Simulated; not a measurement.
# FeO3Ba, PBE0: a self-consistent calculation at fixed positions

Program: an electronic-structure code (development build), plane waves with its own PAW datasets. The cell is strained, with displaced atoms. It was generated, and needn't be a real material.

## Input

Lengths are in Å, energies in eV and positions fractional. Keys for the starting density, mixing and convergence are left out.

```yaml
crystal:
  lattice:
    - [4.078056, -0.019238, -0.001268]
    - [-0.019238, 4.076614, 0.014]
    - [-0.001268, 0.014, 4.058142]
  atoms:
    - { symbol: Fe, position: [0.47667, 0.553153, 0.46284], spin: 4.0 }
    - { symbol: O, position: [0.527361, 0.45488, 0.980922] }
    - { symbol: O, position: [0.963553, 0.456888, 0.508328] }
    - { symbol: O, position: [0.526274, 0.031765, 0.467284] }
    - { symbol: Ba, position: [0.024262, 0.009075, 0.023693] }
kpoints:
  mp_grid: { grid: [3, 3, 3], shift: [0, 0, 0] }
magnetization:
  spin_polarized: true
scf:
  occupations: { method: fermi_dirac }
  lower_state_search: full
hamiltonian:
  pseudopotentials: { kind: paw }
  xc: pbe0
basis:
  ecutwfc: 420
```

## Result

The hybrid ran on the mesh above. Its free energy and density were then corrected to a 5×5×5 mesh, by adding the change that a PBE run showed between the two meshes.

- Free energy: -12135.2829 eV per cell, -2427.0566 eV per atom (its zero depends on the PAW datasets)
- Valence electrons: 44
- Spin: collinear
- Total spin moment of the cell: about 4.0 μB

Electrons near each atom are the smooth valence density's integral over a sphere (radii in Å: Fe 1.40, O 0.95, Ba 1.40). The spheres may overlap, only waves up to 11 Å⁻¹ are summed, and the values aren't ionic charges. The spin moments are the program's own, from other spheres that don't overlap.

| Atom | Electrons | Spin moment, μB |
|---|---|---|
| Fe 1 | 15.49 | 3.70 |
| O 2 | 5.60 | -0.03 |
| O 3 | 5.60 | -0.03 |
| O 4 | 5.62 | 0.03 |
| Ba 5 | 7.40 | 0.00 |

Long-wave Fourier components of the smooth valence density, as its integral over the cell times exp(-iG·r), in electrons:

| h k l | d, Å | Re | Im |
|---|---|---|---|
| 1 0 0 | 4.078 | -12.5 | 0.27 |
| 0 1 0 | 4.076 | -11.6 | -0.01 |
| 0 0 1 | 4.058 | -12.2 | -3.91 |
| 1 -1 0 | 2.897 | 7.96 | 2.84 |
| 0 1 1 | 2.886 | 9.74 | -2.56 |
| 1 0 -1 | 2.877 | 9.59 | -2.51 |
| 1 0 1 | 2.876 | 8.73 | 2.73 |
| 1 1 0 | 2.869 | 10.0 | -2.75 |
| 0 1 -1 | 2.866 | 8.01 | -3.16 |
| 1 -1 -1 | 2.364 | 3.10 | -4.86 |
| 1 -1 1 | 2.352 | 5.34 | -7.41 |
| 1 1 1 | 2.348 | 2.78 | 0.76 |
| 1 1 -1 | 2.338 | 3.08 | 3.71 |
| 2 0 0 | 2.039 | 17.7 | 1.52 |

This state isn't known to be the ground state. A hybrid can settle in a wrong state on a partly filled d or f shell, so these values are doubtful.
